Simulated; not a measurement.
# Zr4Re7Be, a composed functional: a self-consistent calculation at fixed positions

Program: an electronic-structure code (development build), plane waves with its own PAW datasets. The cell is a crystal's, with a point defect. It was generated, and needn't be a real material.

## Input

Lengths are in Å, energies in eV and positions fractional. Keys for the starting density, mixing and convergence are left out.

```yaml
crystal:
  lattice:
    - [5.274452, -0.030626, 0.02781]
    - [-2.663749, 4.620076, 0.094818]
    - [0.045423, 0.205053, 8.446651]
  atoms:
    - { symbol: Zr, position: [0.31737, 0.653901, 0.065139] }
    - { symbol: Zr, position: [0.63048, 0.320893, 0.556885] }
    - { symbol: Zr, position: [0.306009, 0.633102, 0.440949] }
    - { symbol: Zr, position: [0.616484, 0.293383, 0.958583] }
    - { symbol: Re, position: [0.8464, 0.656487, 0.243289] }
    - { symbol: Re, position: [0.185413, 0.83832, 0.747448] }
    - { symbol: Re, position: [0.342619, 0.196663, 0.253647] }
    - { symbol: Be, position: [0.148985, 0.33864, 0.747214] }
    - { symbol: Re, position: [0.879033, 0.190684, 0.259922] }
    - { symbol: Re, position: [0.652472, 0.829405, 0.750527] }
    - { symbol: Re, position: [0.975192, 0.99464, 0.997578] }
    - { symbol: Re, position: [0.999136, 0.995241, 0.507038] }
kpoints:
  mp_grid: { grid: [4, 4, 2], shift: [0.5, 0.5, 0.5] }
magnetization:
  spin_polarized: false
scf:
  occupations: { method: methfessel_paxton, width: 0.0243 }
  lower_state_search: "off"
hamiltonian:
  pseudopotentials: { kind: paw }
  xc:
    exchange: { pbe: { weight: 1.0, kappa: 1.219, mu: 0.1815 } }
    correlation: pbesol
basis:
  ecutwfc: 420
```

## Result

- Free energy: -92604.0241 eV per cell, -7717.0020 eV per atom (its zero depends on the PAW datasets)
- Energy extrapolated to zero smearing: -92604.0239 eV per cell
- Valence electrons: 155
- k-points at the start of the run: 16
- Spin: not polarised

Electrons near each atom are the smooth valence density's integral over a sphere (radii in Å: Zr 1.40, Re 1.40, Be 1.31). The spheres may overlap, only waves up to 11 Å⁻¹ are summed, and the values aren't ionic charges.

| Atom | Electrons |
|---|---|
| Zr 1 | 10.13 |
| Zr 2 | 10.10 |
| Zr 3 | 10.11 |
| Zr 4 | 10.10 |
| Re 5 | 13.99 |
| Re 6 | 13.85 |
| Re 7 | 14.08 |
| Be 8 | 1.96 |
| Re 9 | 14.11 |
| Re 10 | 13.86 |
| Re 11 | 13.88 |
| Re 12 | 13.98 |

Long-wave Fourier components of the smooth valence density, as its integral over the cell times exp(-iG·r), in electrons:

| h k l | d, Å | Re | Im |
|---|---|---|---|
| 0 0 1 | 8.439 | -0.63 | -12.9 |
| 0 1 0 | 4.601 | 18.6 | 4.93 |
| 1 -1 0 | 4.599 | 13.2 | -6.75 |
| 1 0 0 | 4.552 | 11.1 | 3.49 |
| 0 0 2 | 4.220 | -8.94 | -1.76 |
| 0 1 1 | 4.123 | -18.3 | 12.5 |
| 1 0 1 | 4.063 | -1.23 | -7.82 |
| 1 -1 -1 | 4.063 | 0.02 | 6.30 |
| 1 -1 1 | 4.014 | -1.38 | -5.05 |
| 0 1 -1 | 3.960 | 20.5 | -10.2 |
| 1 0 -1 | 3.952 | -1.50 | 11.5 |
| 0 1 2 | 3.187 | 0.91 | -6.47 |
| 1 0 2 | 3.147 | 1.91 | -3.70 |
| 1 -1 -2 | 3.132 | 7.00 | 5.13 |

This state isn't known to be the ground state.
